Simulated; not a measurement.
# Mo2Ga4, PBEsol with spin-orbit coupling: a self-consistent calculation at fixed positions

Program: an electronic-structure code (development build), plane waves with its own PAW datasets. The cell is a known structure type with other elements put in, then strained and with its atoms displaced. It was generated, and needn't be a real material.

## Input

Lengths are in Å, energies in eV and positions fractional. Keys for the starting density, mixing and convergence are left out.

```yaml
crystal:
  lattice:
    - [-2.81155, 2.735911, 2.471493]
    - [2.698661, -2.762323, 2.370401]
    - [2.761575, 2.712348, -2.502369]
  atoms:
    - { symbol: Mo, position: [0.240553, 0.228593, 0.998405] }
    - { symbol: Mo, position: [0.728274, 0.728602, 0.983611] }
    - { symbol: Ga, position: [0.657431, 0.168044, 0.81095] }
    - { symbol: Ga, position: [0.133446, 0.343707, 0.50655] }
    - { symbol: Ga, position: [0.36215, 0.858979, 0.226395] }
    - { symbol: Ga, position: [0.85945, 0.660903, 0.497814] }
kpoints:
  mp_grid: { grid: [5, 5, 5], shift: [0.0, 0.0, 0.5] }
magnetization:
  noncollinear: true
  spin_orbit: true
scf:
  occupations: { method: gaussian, width: 0.0851 }
hamiltonian:
  pseudopotentials: { kind: paw_fr }
  xc: pbesol
basis:
  ecutwfc: 420
```

## Result

- Free energy: -24763.3615 eV per cell, -4127.2269 eV per atom (its zero depends on the PAW datasets)
- Energy extrapolated to zero smearing: -24763.3571 eV per cell
- Valence electrons: 80
- k-points at the start of the run: 63
- Spin: spinor wavefunctions, with every site's spin moment under 0.01 μB

Electrons near each atom are the smooth valence density's integral over a sphere (radii in Å: Mo 1.40, Ga 1.40). The spheres may overlap, only waves up to 11 Å⁻¹ are summed, and the values aren't ionic charges.

| Atom | Electrons |
|---|---|
| Mo 1 | 13.87 |
| Mo 2 | 13.90 |
| Ga 3 | 13.11 |
| Ga 4 | 13.01 |
| Ga 5 | 12.90 |
| Ga 6 | 13.10 |

Long-wave Fourier components of the smooth valence density, as its integral over the cell times exp(-iG·r), in electrons:

| h k l | d, Å | Re | Im |
|---|---|---|---|
| 1 -1 0 | 3.891 | 4.84 | -0.99 |
| 0 0 1 | 3.819 | 4.20 | 0.76 |
| 1 0 -1 | 3.708 | -1.03 | 0.21 |
| 0 1 -1 | 3.638 | -1.72 | -0.36 |
| 1 0 0 | 3.596 | 0.35 | 0.95 |
| 0 1 0 | 3.537 | 0.38 | -0.79 |
| 1 -1 -1 | 2.728 | 4.36 | -2.28 |
| 1 -1 1 | 2.724 | 4.86 | 0.51 |
| 1 1 -1 | 2.419 | 19.8 | -2.25 |
| 2 -1 -1 | 2.225 | -22.5 | -1.67 |
| 1 0 -2 | 2.207 | 24.4 | 2.88 |
| 2 -1 0 | 2.199 | 22.2 | 0.40 |
| 0 1 -2 | 2.191 | -19.7 | -2.07 |
| 1 -2 1 | 2.180 | 25.1 | 0.36 |

This state isn't known to be the ground state.
